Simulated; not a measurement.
# SiLa2Pb2, r2SCAN with spin-orbit coupling: a self-consistent calculation at fixed positions

Program: an electronic-structure code (development build), plane waves with its own PAW datasets. The cell is a known structure type with other elements put in, at an estimated volume. It was generated, and needn't be a real material.

## Input

Lengths are in Å, energies in eV and positions fractional. Keys for the starting density, mixing and convergence are left out.

```yaml
crystal:
  lattice:
    - [2.097769, 3.633439, 0.0]
    - [-2.097769, 3.633439, 0.0]
    - [-2.097769, 1.211143, 10.208048]
  atoms:
    - { symbol: Si, position: [0.0, 0.0, 0.0] }
    - { symbol: La, position: [0.38516, 0.22968, 0.15558] }
    - { symbol: La, position: [0.61484, 0.77032, 0.84442] }
    - { symbol: Pb, position: [0.78195, 0.4361, 0.34575] }
    - { symbol: Pb, position: [0.21805, 0.5639, 0.65425] }
kpoints:
  mp_grid: { grid: [5, 5, 2], shift: [0.0, 0.0, 0.5] }
magnetization:
  noncollinear: true
  spin_orbit: true
scf:
  occupations: { method: fermi_dirac }
hamiltonian:
  pseudopotentials: { kind: paw_fr }
  xc: r2scan
basis:
  ecutwfc: 500
```

## Result

- Free energy: -36915.4884 eV per cell, -7383.0977 eV per atom (its zero depends on the PAW datasets)
- Energy extrapolated to zero smearing: -36915.4120 eV per cell
- Valence electrons: 54
- k-points at the start of the run: 50 (the crystal's symmetry wasn't imposed)
- Spin: spinor wavefunctions, with every site's spin moment under 0.01 μB

Electrons near each atom are the smooth valence density's integral over a sphere (radii in Å: Si 1.40, La 1.40, Pb 1.40). The spheres may overlap, only waves up to 11 Å⁻¹ are summed, and the values aren't ionic charges.

| Atom | Electrons |
|---|---|
| Si 1 | 3.50 |
| La 2 | 8.34 |
| La 3 | 8.34 |
| Pb 4 | 12.10 |
| Pb 5 | 12.10 |

Long-wave Fourier components of the smooth valence density, as its integral over the cell times exp(-iG·r), in electrons:

| h k l | d, Å | Re | Im |
|---|---|---|---|
| 0 0 1 | 10.208 | -0.10 | 0.00 |
| 0 0 2 | 5.104 | -10.6 | 0.00 |
| 0 1 1 | 3.608 | -2.58 | 0.00 |
| 1 0 0 | 3.608 | -2.56 | 0.00 |
| 1 1 0 | 3.608 | -2.56 | 0.00 |
| 0 1 0 | 3.535 | -13.1 | 0.00 |
| 1 0 -1 | 3.535 | -13.1 | 0.00 |
| 1 1 1 | 3.535 | -13.1 | 0.00 |
| 0 0 3 | 3.403 | 8.53 | 0.00 |
| 0 1 2 | 3.283 | 3.92 | 0.00 |
| 1 0 1 | 3.283 | 3.91 | 0.00 |
| 1 1 -1 | 3.283 | 3.91 | 0.00 |
| 0 1 -1 | 3.125 | 21.9 | 0.00 |
| 1 0 -2 | 3.125 | 21.9 | 0.00 |

This state isn't known to be the ground state.
